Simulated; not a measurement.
# Y3Ga3Mg3, PBE: a self-consistent calculation at fixed positions

Program: an electronic-structure code (development build), plane waves with its own PAW datasets. The cell is disordered. It was generated, and needn't be a real material.

## Input

Lengths are in Å, energies in eV and positions fractional. Keys for the starting density, mixing and convergence are left out.

```yaml
crystal:
  lattice:
    - [5.218788, -0.2602, 1.041354]
    - [-0.339937, 5.438717, -0.752684]
    - [0.328241, 0.318754, 7.532372]
  atoms:
    - { symbol: "Y", position: [0.03074, 0.59657, 0.578411] }
    - { symbol: "Y", position: [0.717038, 0.93141, 0.932202] }
    - { symbol: "Y", position: [0.249675, 0.329416, 0.164317] }
    - { symbol: Ga, position: [0.622756, 0.292914, 0.435457] }
    - { symbol: Ga, position: [0.511691, 0.886334, 0.611399] }
    - { symbol: Ga, position: [0.200276, 0.190583, 0.74313] }
    - { symbol: Mg, position: [0.810328, 0.438982, 0.964999] }
    - { symbol: Mg, position: [0.86982, 0.904609, 0.319911] }
    - { symbol: Mg, position: [0.184518, 0.787124, 0.999332] }
kpoints:
  mp_grid: { grid: [4, 4, 3], shift: [0.0, 0.0, 0.0] }
magnetization:
  spin_polarized: false
scf:
  occupations: { method: fermi_dirac }
  lower_state_search: "off"
hamiltonian:
  pseudopotentials: { kind: paw }
  xc: pbe
basis:
  ecutwfc: 420
```

## Result

- Free energy: -28663.7694 eV per cell, -3184.8633 eV per atom (its zero depends on the PAW datasets)
- Energy extrapolated to zero smearing: -28663.6357 eV per cell
- Valence electrons: 102
- k-points at the start of the run: 26
- Spin: not polarised

Electrons near each atom are the smooth valence density's integral over a sphere (radii in Å: Y 1.40, Ga 1.40, Mg 1.40). The spheres may overlap, only waves up to 11 Å⁻¹ are summed, and the values aren't ionic charges.

| Atom | Electrons |
|---|---|
| Y 1 | 8.91 |
| Y 2 | 9.07 |
| Y 3 | 8.90 |
| Ga 4 | 11.93 |
| Ga 5 | 12.14 |
| Ga 6 | 12.01 |
| Mg 7 | 9.19 |
| Mg 8 | 9.09 |
| Mg 9 | 9.22 |

Long-wave Fourier components of the smooth valence density, as its integral over the cell times exp(-iG·r), in electrons:

| h k l | d, Å | Re | Im |
|---|---|---|---|
| 0 0 1 | 7.317 | -1.35 | 9.08 |
| 0 1 0 | 5.438 | 7.64 | -3.05 |
| 1 0 0 | 5.143 | 3.00 | 2.69 |
| 1 0 1 | 4.740 | 19.1 | -7.77 |
| 0 1 -1 | 4.514 | 0.37 | -2.11 |
| 0 1 1 | 4.229 | -5.12 | 8.72 |
| 1 -1 0 | 3.974 | -4.76 | -3.95 |
| 1 -1 1 | 3.876 | 1.11 | -6.25 |
| 1 0 -1 | 3.821 | 3.30 | -3.35 |
| 0 0 2 | 3.658 | 13.1 | -0.29 |
| 1 1 0 | 3.537 | -11.7 | 6.40 |
| 1 0 2 | 3.361 | -27.2 | 19.4 |
| 1 1 1 | 3.332 | 21.6 | -22.4 |
| 1 -1 -1 | 3.204 | 6.60 | 7.23 |

This state isn't known to be the ground state.
